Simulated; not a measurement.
# InHCl2, PBE: a self-consistent calculation at fixed positions

Program: an electronic-structure code (development build), plane waves with its own PAW datasets. The system is an isolated atom, molecule or cluster in a periodic box.

## Input

Lengths are in Å, energies in eV and positions fractional. Keys for the starting density, mixing and convergence are left out.

```yaml
crystal:
  lattice:
    - [15.920551, 0.0, 0.0]
    - [0.0, 15.920551, 0.0]
    - [0.0, 0.0, 15.920551]
  atoms:
    - { symbol: In, position: [0.5, 0.5, 0.5] }
    - { symbol: H, position: [0.601960563, 0.5, 0.5] }
    - { symbol: Cl, position: [0.427593422, 0.625411872, 0.5] }
    - { symbol: Cl, position: [0.427593422, 0.374588128, 0.5] }
kpoints:
  mp_grid: { grid: [1, 1, 1], shift: [0.0, 0.0, 0.0] }
magnetization:
  spin_polarized: false
scf:
  occupations: { method: fermi_dirac }
  lower_state_search: "off"
hamiltonian:
  pseudopotentials: { kind: paw }
  xc: pbe
basis:
  ecutwfc: 420
```

## Result

- Free energy: -7774.5394 eV per cell, -1943.6349 eV per atom (its zero depends on the PAW datasets)
- Energy extrapolated to zero smearing: -7774.5394 eV per cell
- Valence electrons: 28
- k-points at the start of the run: 1
- Spin: not polarised

Electrons near each atom are the smooth valence density's integral over a sphere (radii in Å: In 1.40, H 0.66, Cl 1.28). The spheres may overlap, only waves up to 11 Å⁻¹ are summed, and the values aren't ionic charges.

| Atom | Electrons |
|---|---|
| In 1 | 11.65 |
| H 2 | 0.67 |
| Cl 3 | 6.21 |
| Cl 4 | 6.21 |

Long-wave Fourier components of the smooth valence density, as its integral over the cell times exp(-iG·r), in electrons:

| h k l | d, Å | Re | Im |
|---|---|---|---|
| 0 0 1 | 15.921 | -27.3 | 0.00 |
| 0 1 0 | 15.921 | -23.2 | 0.00 |
| 1 0 0 | 15.921 | -25.7 | -5.56 |
| 0 1 1 | 11.258 | 22.7 | 0.00 |
| 0 1 -1 | 11.258 | 22.7 | 0.00 |
| 1 0 1 | 11.258 | 25.1 | 5.39 |
| 1 0 -1 | 11.258 | 25.1 | 5.39 |
| 1 1 0 | 11.258 | 21.4 | 3.65 |
| 1 -1 0 | 11.258 | 21.4 | 3.65 |
| 1 1 1 | 9.192 | -21.0 | -3.54 |
| 1 1 -1 | 9.192 | -21.0 | -3.54 |
| 1 -1 1 | 9.192 | -21.0 | -3.54 |
| 1 -1 -1 | 9.192 | -21.0 | -3.54 |
| 0 0 2 | 7.960 | 25.5 | 0.00 |

This state isn't known to be the ground state.
